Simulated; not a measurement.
# Mg2In3SbS8, r2SCAN: a self-consistent calculation at fixed positions

Program: an electronic-structure code (development build), plane waves with its own PAW datasets. The cell is a crystal's, with a point defect. It was generated, and needn't be a real material.

## Input

Lengths are in Å, energies in eV and positions fractional. Keys for the starting density, mixing and convergence are left out.

```yaml
crystal:
  lattice:
    - [0.002901, 5.417217, 5.424515]
    - [5.41623, 0.000317, 5.427099]
    - [5.418665, 5.422235, -0.002118]
  atoms:
    - { symbol: Mg, position: [0.930479, 0.024403, 0.046364] }
    - { symbol: Mg, position: [0.252378, 0.22438, 0.199377] }
    - { symbol: In, position: [0.622381, 0.62312, 0.603439] }
    - { symbol: In, position: [0.096504, 0.649119, 0.638793] }
    - { symbol: Sb, position: [0.609912, 0.662786, 0.125144] }
    - { symbol: In, position: [0.601868, 0.065244, 0.686298] }
    - { symbol: S, position: [0.377059, 0.381098, 0.406665] }
    - { symbol: S, position: [0.442792, 0.827278, 0.883357] }
    - { symbol: S, position: [0.404008, 0.36182, 0.857879] }
    - { symbol: S, position: [0.851093, 0.40593, 0.885072] }
    - { symbol: S, position: [0.776112, 0.402425, 0.385582] }
    - { symbol: S, position: [0.860356, 0.845816, 0.86352] }
    - { symbol: S, position: [0.371845, 0.872499, 0.368475] }
    - { symbol: S, position: [0.889215, 0.857637, 0.377684] }
kpoints:
  mp_grid: { grid: [3, 3, 3], shift: [0.5, 0.5, 0.5] }
magnetization:
  spin_polarized: false
scf:
  occupations: { method: gaussian, width: 0.2434 }
  lower_state_search: "off"
hamiltonian:
  pseudopotentials: { kind: paw }
  xc: r2scan
total_charge: 1
basis:
  ecutwfc: 500
```

## Result

- Free energy: -34447.2767 eV per cell, -2460.5198 eV per atom (its zero depends on the PAW datasets)
- Energy extrapolated to zero smearing: -34447.2332 eV per cell
- Valence electrons: 121
- k-points at the start of the run: 14
- Spin: not polarised

Electrons near each atom are the smooth valence density's integral over a sphere (radii in Å: Mg 1.40, In 1.40, Sb 1.40, S 1.32). The spheres may overlap, only waves up to 11 Å⁻¹ are summed, and the values aren't ionic charges.

| Atom | Electrons |
|---|---|
| Mg 1 | 9.05 |
| Mg 2 | 9.12 |
| In 3 | 11.34 |
| In 4 | 11.42 |
| Sb 5 | 13.35 |
| In 6 | 11.65 |
| S 7 | 5.19 |
| S 8 | 5.70 |
| S 9 | 5.44 |
| S 10 | 5.35 |
| S 11 | 5.44 |
| S 12 | 5.63 |
| S 13 | 5.47 |
| S 14 | 5.45 |

Long-wave Fourier components of the smooth valence density, as its integral over the cell times exp(-iG·r), in electrons:

| h k l | d, Å | Re | Im |
|---|---|---|---|
| 0 0 1 | 6.263 | -1.15 | 6.38 |
| 1 1 1 | 6.260 | -18.1 | -12.1 |
| 0 1 0 | 6.259 | -4.46 | 16.0 |
| 1 0 0 | 6.255 | -14.8 | 15.3 |
| 1 1 0 | 5.427 | -6.55 | -1.32 |
| 1 0 1 | 5.420 | -3.78 | 1.69 |
| 0 1 1 | 5.416 | 2.48 | -6.29 |
| 0 1 -1 | 3.837 | 16.0 | -3.52 |
| 1 2 1 | 3.834 | 16.4 | -6.57 |
| 1 0 -1 | 3.833 | 11.7 | 4.55 |
| 2 1 1 | 3.833 | 18.2 | 3.80 |
| 1 1 2 | 3.833 | 11.8 | -1.74 |
| 1 -1 0 | 3.829 | 17.7 | 2.08 |
| 1 1 -1 | 3.272 | 18.6 | -7.93 |

This state isn't known to be the ground state.
